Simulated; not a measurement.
# S8SnMo6, PBE: a self-consistent calculation at fixed positions

Program: an electronic-structure code (development build), plane waves with its own PAW datasets. The cell is a slab in vacuum. It was generated, and needn't be a real material.

## Input

Lengths are in Å, energies in eV and positions fractional. Keys for the starting density, mixing and convergence are left out.

```yaml
crystal:
  lattice:
    - [6.85133, 0.0, 0.0]
    - [0.040994, 6.552601, 0.0]
    - [0.0, 0.0, 16.43069]
  atoms:
    - { symbol: S, position: [0.390432, 0.089191, 0.304044] }
    - { symbol: S, position: [0.753069, 0.363154, 0.082666] }
    - { symbol: S, position: [0.102473, 0.747703, 0.156113] }
    - { symbol: S, position: [0.619043, 0.848489, 0.114072] }
    - { symbol: S, position: [0.240338, 0.565262, 0.378663] }
    - { symbol: S, position: [0.865088, 0.16997, 0.274821] }
    - { symbol: S, position: [0.253038, 0.157375, 0.128822] }
    - { symbol: S, position: [0.755188, 0.78287, 0.314996] }
    - { symbol: Sn, position: [0.008438, 0.031372, 0.008301] }
    - { symbol: Mo, position: [0.208211, 0.425796, 0.254513] }
    - { symbol: Mo, position: [0.564989, 0.228426, 0.206442] }
    - { symbol: Mo, position: [0.456481, 0.55545, 0.119973] }
    - { symbol: Mo, position: [0.806835, 0.578373, 0.200496] }
    - { symbol: Mo, position: [0.451031, 0.818205, 0.236522] }
    - { symbol: Mo, position: [0.553521, 0.431791, 0.346433] }
kpoints:
  mp_grid: { grid: [3, 3, 1], shift: [0.5, 0.0, 0.0] }
magnetization:
  spin_polarized: false
scf:
  occupations: { method: gaussian, width: 0.0154 }
  lower_state_search: "off"
hamiltonian:
  pseudopotentials: { kind: paw }
  xc: pbe
basis:
  ecutwfc: 420
```

## Result

- Free energy: -42976.8673 eV per cell, -2865.1245 eV per atom (its zero depends on the PAW datasets)
- Energy extrapolated to zero smearing: -42976.8673 eV per cell
- Valence electrons: 146
- k-points at the start of the run: 5
- Spin: not polarised

Electrons near each atom are the smooth valence density's integral over a sphere (radii in Å: S 1.32, Sn 1.40, Mo 1.40). The spheres may overlap, only waves up to 11 Å⁻¹ are summed, and the values aren't ionic charges.

| Atom | Electrons |
|---|---|
| S 1 | 5.85 |
| S 2 | 5.40 |
| S 3 | 5.29 |
| S 4 | 5.59 |
| S 5 | 5.41 |
| S 6 | 5.22 |
| S 7 | 5.26 |
| S 8 | 5.37 |
| Sn 9 | 11.91 |
| Mo 10 | 12.58 |
| Mo 11 | 13.04 |
| Mo 12 | 12.85 |
| Mo 13 | 12.73 |
| Mo 14 | 13.01 |
| Mo 15 | 12.51 |

Long-wave Fourier components of the smooth valence density, as the integral over the cell of the density times exp(-iG·r), in electrons:

| h k l | d, Å | Re | Im |
|---|---|---|---|
| 0 0 1 | 16.431 | 31.8 | -111 |
| 0 0 2 | 8.215 | -49.3 | -23.7 |
| 1 0 0 | 6.851 | -26.4 | 1.91 |
| 0 1 0 | 6.553 | -20.0 | -3.01 |
| 1 0 1 | 6.324 | 8.57 | 34.1 |
| 1 0 -1 | 6.324 | 5.45 | -27.1 |
| 0 1 1 | 6.086 | 8.64 | 24.6 |
| 0 1 -1 | 6.086 | 10.7 | -23.0 |
| 0 0 3 | 5.477 | -1.49 | 15.8 |
| 1 0 2 | 5.262 | 29.6 | 3.21 |
| 1 0 -2 | 5.262 | 21.8 | -4.53 |
| 0 1 2 | 5.123 | 24.8 | 0.45 |
| 0 1 -2 | 5.123 | 13.0 | -0.84 |
| 1 1 0 | 4.750 | 13.3 | -0.88 |

This state isn't known to be the ground state.
